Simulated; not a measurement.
# SrFe2P2, HSE06: a self-consistent calculation at fixed positions

Program: an electronic-structure code (development build), plane waves with its own PAW datasets. The cell is a known structure type with other elements put in, at an estimated volume. It was generated, and needn't be a real material.

## Input

Lengths are in Å, energies in eV and positions fractional. Keys for the starting density, mixing and convergence are left out.

```yaml
crystal:
  lattice:
    - [0.0, 3.8853, 0.0]
    - [3.8853, 0.0, 0.0]
    - [1.94265, 1.94265, -6.12076]
  atoms:
    - { symbol: Sr, position: [0.0, 0.0, 0.0] }
    - { symbol: Fe, position: [0.25, 0.75, 0.5] }
    - { symbol: Fe, position: [0.75, 0.25, 0.5] }
    - { symbol: P, position: [0.36, 0.36, 0.28] }
    - { symbol: P, position: [0.64, 0.64, 0.72] }
kpoints:
  mp_grid: { grid: [3, 3, 2], shift: [0, 0, 0] }
magnetization:
  spin_polarized: false
scf:
  occupations: { method: fermi_dirac }
hamiltonian:
  pseudopotentials: { kind: paw }
  xc: hse06
basis:
  ecutwfc: 420
```

## Result

The hybrid ran on the mesh above. Its free energy and density were then corrected to a 5×5×3 mesh, by adding the change that a PBE run showed between the two meshes.

- Free energy: -14017.0283 eV per cell, -2803.4057 eV per atom (its zero depends on the PAW datasets)
- Valence electrons: 52
- k-points at the start of the run: 8
- Spin: not polarised

Electrons near each atom are the smooth valence density's integral over a sphere (radii in Å: Sr 1.40, Fe 1.40, P 1.39). The spheres may overlap, only waves up to 11 Å⁻¹ are summed, and the values aren't ionic charges.

| Atom | Electrons |
|---|---|
| Sr 1 | 8.00 |
| Fe 2 | 15.89 |
| Fe 3 | 15.89 |
| P 4 | 4.69 |
| P 5 | 4.69 |

Long-wave Fourier components of the smooth valence density, as its integral over the cell times exp(-iG·r), in electrons:

| h k l | d, Å | Re | Im |
|---|---|---|---|
| 0 0 1 | 6.121 | -23.0 | 0.00 |
| 0 1 0 | 3.703 | 2.42 | 0.00 |
| 0 1 1 | 3.703 | 2.42 | 0.00 |
| 1 0 0 | 3.703 | 2.42 | 0.00 |
| 1 0 1 | 3.703 | 2.42 | 0.00 |
| 0 0 2 | 3.060 | 24.3 | 0.00 |
| 0 1 2 | 2.814 | 6.81 | 0.00 |
| 0 1 -1 | 2.814 | 6.80 | 0.00 |
| 1 0 2 | 2.814 | 6.81 | 0.00 |
| 1 0 -1 | 2.814 | 6.80 | 0.00 |
| 1 1 1 | 2.747 | -14.7 | 0.00 |
| 1 -1 0 | 2.747 | -14.7 | 0.00 |
| 1 1 0 | 2.506 | 23.6 | 0.00 |
| 1 1 2 | 2.506 | 23.6 | 0.00 |

This state isn't known to be the ground state.
